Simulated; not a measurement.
# Rb2NaCrF6, r2SCAN +U: a self-consistent calculation at fixed positions

Program: an electronic-structure code (development build), plane waves with its own PAW datasets. The cell is a slab in vacuum. It was generated, and needn't be a real material.

## Input

Lengths are in Å, energies in eV and positions fractional. Keys for the starting density, mixing and convergence are left out.

```yaml
crystal:
  lattice:
    - [5.803171, 0.0, 0.0]
    - [2.976844, -5.021583, 0.0]
    - [0.0, 0.0, 16.541123]
  atoms:
    - { symbol: Rb, position: [0.263606, 0.297036, 0.044115] }
    - { symbol: Rb, position: [0.92677, 0.957491, 0.197572] }
    - { symbol: Na, position: [0.602839, 0.631759, 0.117621] }
    - { symbol: Cr, position: [0.235699, 0.294253, 0.268117], spin: 3.0 }
    - { symbol: F, position: [0.426414, 0.430639, 0.202607] }
    - { symbol: F, position: [0.256892, 0.78107, 0.036642] }
    - { symbol: F, position: [0.782553, 0.81322, 0.03511] }
    - { symbol: F, position: [0.937959, 0.428691, 0.202648] }
    - { symbol: F, position: [0.806389, 0.27022, 0.038017] }
    - { symbol: F, position: [0.464643, 0.939521, 0.209106] }
kpoints:
  mp_grid: { grid: [4, 4, 1], shift: [0.5, 0.0, 0.0] }
magnetization:
  spin_polarized: true
scf:
  occupations: { method: fermi_dirac }
  lower_state_search: "off"
hamiltonian:
  pseudopotentials: { kind: paw }
  xc: r2scan
  hubbard:
    projectors: all-electron-ortho-atomic
    sites: [{ l: d, u_eff: 1.46, site: 3 }]
basis:
  ecutwfc: 500
```

## Result

- Free energy: -16289.2749 eV per cell, -1628.9275 eV per atom (its zero depends on the PAW datasets)
- Energy extrapolated to zero smearing: -16289.2265 eV per cell
- Valence electrons: 83
- k-points at the start of the run: 8
- Spin: collinear
- Total spin moment of the cell: about 3.0 μB

Electrons near each atom are the smooth valence density's integral over a sphere (radii in Å: Rb 1.40, Na 1.40, Cr 1.40, F 0.96). The spheres may overlap, only waves up to 11 Å⁻¹ are summed, and the values aren't ionic charges. The spin moments are the program's own, from other spheres that don't overlap.

| Atom | Electrons | Spin moment, μB |
|---|---|---|
| Rb 1 | 7.47 | 0.00 |
| Rb 2 | 7.47 | 0.00 |
| Na 3 | 8.54 | 0.00 |
| Cr 4 | 13.31 | 2.87 |
| F 5 | 6.72 | 0.01 |
| F 6 | 6.56 | -0.36 |
| F 7 | 6.56 | -0.36 |
| F 8 | 6.75 | 0.00 |
| F 9 | 6.57 | -0.35 |
| F 10 | 6.72 | 0.03 |

Eigenvalues of the Hubbard occupation matrices (spin up; spin down):

- Cr 4 3d: 0.20 0.95 0.97 0.98 0.99; 0.04 0.05 0.06 0.08 0.11

Long-wave Fourier components of the smooth valence density, as the integral over the cell of the density times exp(-iG·r), in electrons:

| h k l | d, Å | Re | Im |
|---|---|---|---|
| 0 0 1 | 16.541 | 42.8 | -54.9 |
| 0 0 2 | 8.271 | -10.1 | -34.9 |
| 0 0 3 | 5.514 | -1.54 | 4.19 |
| 1 1 0 | 5.057 | -10.7 | -3.21 |
| 0 1 0 | 5.022 | -6.89 | -6.97 |
| 1 0 0 | 4.992 | -2.87 | -6.25 |
| 1 1 1 | 4.836 | 0.80 | 7.73 |
| 1 1 -1 | 4.836 | 4.81 | -15.6 |
| 0 1 1 | 4.805 | -11.1 | 11.1 |
| 0 1 -1 | 4.805 | 6.60 | -1.26 |
| 1 0 1 | 4.779 | -9.46 | 8.11 |
| 1 0 -1 | 4.779 | 6.05 | 1.72 |
| 1 1 2 | 4.314 | 6.69 | -4.96 |
| 1 1 -2 | 4.314 | 19.5 | 1.56 |

This state isn't known to be the ground state.
